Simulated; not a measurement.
# CsZn2Pb2, PBEsol: a self-consistent calculation at fixed positions

Program: an electronic-structure code (development build), plane waves with its own PAW datasets. The cell is a known structure type with other elements put in, at an estimated volume. It was generated, and needn't be a real material.

## Input

Lengths are in Å, energies in eV and positions fractional. Keys for the starting density, mixing and convergence are left out.

```yaml
crystal:
  lattice:
    - [0.0, 4.228731, 0.0]
    - [4.228731, 0.0, 0.0]
    - [2.114366, 2.114366, -7.701549]
  atoms:
    - { symbol: Cs, position: [0.0, 0.0, 0.0] }
    - { symbol: Zn, position: [0.75, 0.25, 0.5] }
    - { symbol: Zn, position: [0.25, 0.75, 0.5] }
    - { symbol: Pb, position: [0.37, 0.37, 0.26] }
    - { symbol: Pb, position: [0.63, 0.63, 0.74] }
kpoints:
  mp_grid: { grid: [5, 5, 3], shift: [0.5, 0.5, 0.5] }
magnetization:
  spin_polarized: false
scf:
  occupations: { method: fermi_dirac }
  lower_state_search: "off"
hamiltonian:
  pseudopotentials: { kind: paw }
  xc: pbesol
basis:
  ecutwfc: 420
```

## Result

- Free energy: -35656.9937 eV per cell, -7131.3987 eV per atom (its zero depends on the PAW datasets)
- Energy extrapolated to zero smearing: -35656.9562 eV per cell
- Valence electrons: 61
- k-points at the start of the run: 24
- Spin: not polarised

Electrons near each atom are the smooth valence density's integral over a sphere (radii in Å: Cs 1.40, Zn 1.40, Pb 1.40). The spheres may overlap, only waves up to 11 Å⁻¹ are summed, and the values aren't ionic charges.

| Atom | Electrons |
|---|---|
| Cs 1 | 6.73 |
| Zn 2 | 11.20 |
| Zn 3 | 11.20 |
| Pb 4 | 12.08 |
| Pb 5 | 12.08 |

Long-wave Fourier components of the smooth valence density, as its integral over the cell times exp(-iG·r), in electrons:

| h k l | d, Å | Re | Im |
|---|---|---|---|
| 0 0 1 | 7.702 | -16.7 | 0.00 |
| 0 1 0 | 4.078 | -8.54 | 0.00 |
| 0 1 1 | 4.078 | -8.54 | 0.00 |
| 1 0 0 | 4.078 | -8.54 | 0.00 |
| 1 0 1 | 4.078 | -8.54 | 0.00 |
| 0 0 2 | 3.851 | 4.88 | 0.00 |
| 0 1 2 | 3.264 | 15.9 | 0.00 |
| 1 0 2 | 3.264 | 15.9 | 0.00 |
| 0 1 -1 | 3.264 | 15.9 | 0.00 |
| 1 0 -1 | 3.264 | 15.9 | 0.00 |
| 1 1 1 | 2.990 | 1.08 | 0.00 |
| 1 -1 0 | 2.990 | 1.09 | 0.00 |
| 1 1 0 | 2.787 | 17.8 | 0.00 |
| 1 1 2 | 2.787 | 17.8 | 0.00 |

This state isn't known to be the ground state.
